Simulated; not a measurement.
# I3CGe, a composed functional: a self-consistent calculation at fixed positions

Program: an electronic-structure code (development build), plane waves with its own PAW datasets. The cell is a known structure type with other elements put in, then strained and with its atoms displaced. It was generated, and needn't be a real material.

## Input

Lengths are in Å, energies in eV and positions fractional. Keys for the starting density, mixing and convergence are left out.

```yaml
crystal:
  lattice:
    - [3.884851, 2.211442, 3.289553]
    - [-3.816, 2.203794, 3.213412]
    - [0.027802, -4.392442, 3.235925]
  atoms:
    - { symbol: I, position: [0.516043, 0.984944, 0.496509] }
    - { symbol: I, position: [0.493483, 0.514445, 0.030409] }
    - { symbol: I, position: [0.987675, 0.501164, 0.526713] }
    - { symbol: C, position: [0.011452, 0.002028, 0.025476] }
    - { symbol: Ge, position: [0.563877, 0.557835, 0.531971] }
kpoints:
  mp_grid: { grid: [3, 4, 4], shift: [0.5, 0.0, 0.5] }
magnetization:
  spin_polarized: false
scf:
  occupations: { method: fermi_dirac }
  lower_state_search: "off"
hamiltonian:
  pseudopotentials: { kind: paw }
  xc: { exchange: r2scan, correlation: pbe }
basis:
  ecutwfc: 500
```

## Result

- Free energy: -27127.4739 eV per cell, -5425.4948 eV per atom (its zero depends on the PAW datasets)
- Energy extrapolated to zero smearing: -27127.3404 eV per cell
- Valence electrons: 69
- k-points at the start of the run: 24
- Spin: not polarised

Electrons near each atom are the smooth valence density's integral over a sphere (radii in Å: I 1.40, C 1.06, Ge 1.40). The spheres may overlap, only waves up to 11 Å⁻¹ are summed, and the values aren't ionic charges.

| Atom | Electrons |
|---|---|
| I 1 | 15.20 |
| I 2 | 15.08 |
| I 3 | 15.18 |
| C 4 | 2.80 |
| Ge 5 | 13.20 |

Long-wave Fourier components of the smooth valence density, as its integral over the cell times exp(-iG·r), in electrons:

| h k l | d, Å | Re | Im |
|---|---|---|---|
| 1 0 0 | 5.546 | -22.1 | 6.47 |
| 0 1 0 | 5.452 | -22.2 | 6.99 |
| 0 0 1 | 5.452 | -22.8 | 1.26 |
| 1 0 1 | 3.955 | -0.63 | -4.84 |
| 1 1 0 | 3.927 | -1.77 | -9.18 |
| 0 1 1 | 3.894 | -0.10 | -6.41 |
| 1 -1 0 | 3.850 | 1.43 | 2.34 |
| 1 0 -1 | 3.823 | 1.64 | -9.09 |
| 0 1 -1 | 3.817 | 1.02 | -1.54 |
| 1 1 1 | 3.246 | 28.3 | 4.30 |
| 1 -1 1 | 3.159 | 23.9 | -1.45 |
| 1 -1 -1 | 3.131 | 22.6 | 2.29 |
| 1 1 -1 | 3.130 | 24.7 | 9.10 |
| 2 0 0 | 2.773 | 36.1 | -6.48 |

This state isn't known to be the ground state.
